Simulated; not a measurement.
# Au2Pt2S2, PBEsol: a self-consistent calculation at fixed positions

Program: an electronic-structure code (development build), plane waves with its own PAW datasets. The cell is a known structure type with other elements put in, at an estimated volume. It was generated, and needn't be a real material.

## Input

Lengths are in Å, energies in eV and positions fractional. Keys for the starting density, mixing and convergence are left out.

```yaml
crystal:
  lattice:
    - [2.800753, 3.487613, 0.0]
    - [2.800753, -3.487613, 0.0]
    - [0.0, 0.0, -5.793436]
  atoms:
    - { symbol: Au, position: [0.373, 0.627, 0.75] }
    - { symbol: Au, position: [0.627, 0.373, 0.25] }
    - { symbol: Pt, position: [0.0, 0.0, 0.0] }
    - { symbol: Pt, position: [0.0, 0.0, 0.5] }
    - { symbol: S, position: [0.792, 0.208, 0.75] }
    - { symbol: S, position: [0.208, 0.792, 0.25] }
kpoints:
  mp_grid: { grid: [4, 4, 3], shift: [0.0, 0.0, 0.0] }
magnetization:
  spin_polarized: false
scf:
  occupations: { method: fermi_dirac, width: 0.0167 }
  lower_state_search: "off"
hamiltonian:
  pseudopotentials: { kind: paw }
  xc: pbesol
basis:
  ecutwfc: 420
```

## Result

- Free energy: -52548.0490 eV per cell, -8758.0082 eV per atom (its zero depends on the PAW datasets)
- Energy extrapolated to zero smearing: -52548.0478 eV per cell
- Valence electrons: 86
- k-points at the start of the run: 14
- Spin: not polarised

Electrons near each atom are the smooth valence density's integral over a sphere (radii in Å: Au 1.40, Pt 1.40, S 1.32). The spheres may overlap, only waves up to 11 Å⁻¹ are summed, and the values aren't ionic charges.

| Atom | Electrons |
|---|---|
| Au 1 | 17.62 |
| Au 2 | 17.62 |
| Pt 3 | 17.51 |
| Pt 4 | 17.51 |
| S 5 | 6.08 |
| S 6 | 6.08 |

Long-wave Fourier components of the smooth valence density, as its integral over the cell times exp(-iG·r), in electrons:

| h k l | d, Å | Re | Im |
|---|---|---|---|
| 0 1 0 | 4.367 | 9.15 | 0.00 |
| 1 0 0 | 4.367 | 9.15 | 0.00 |
| 1 -1 0 | 3.488 | 18.3 | 0.00 |
| 0 1 1 | 3.487 | -12.7 | 0.00 |
| 0 1 -1 | 3.487 | 12.7 | 0.00 |
| 1 0 1 | 3.487 | 12.7 | 0.00 |
| 1 0 -1 | 3.487 | -12.7 | 0.00 |
| 1 -1 1 | 2.988 | -25.8 | 0.00 |
| 1 -1 -1 | 2.988 | 25.8 | 0.00 |
| 0 0 2 | 2.897 | -6.43 | 0.00 |
| 1 1 0 | 2.801 | 46.7 | 0.00 |
| 0 1 2 | 2.414 | 29.2 | 0.00 |
| 0 1 -2 | 2.414 | 29.2 | 0.00 |
| 1 0 2 | 2.414 | 29.2 | 0.00 |

This state isn't known to be the ground state.
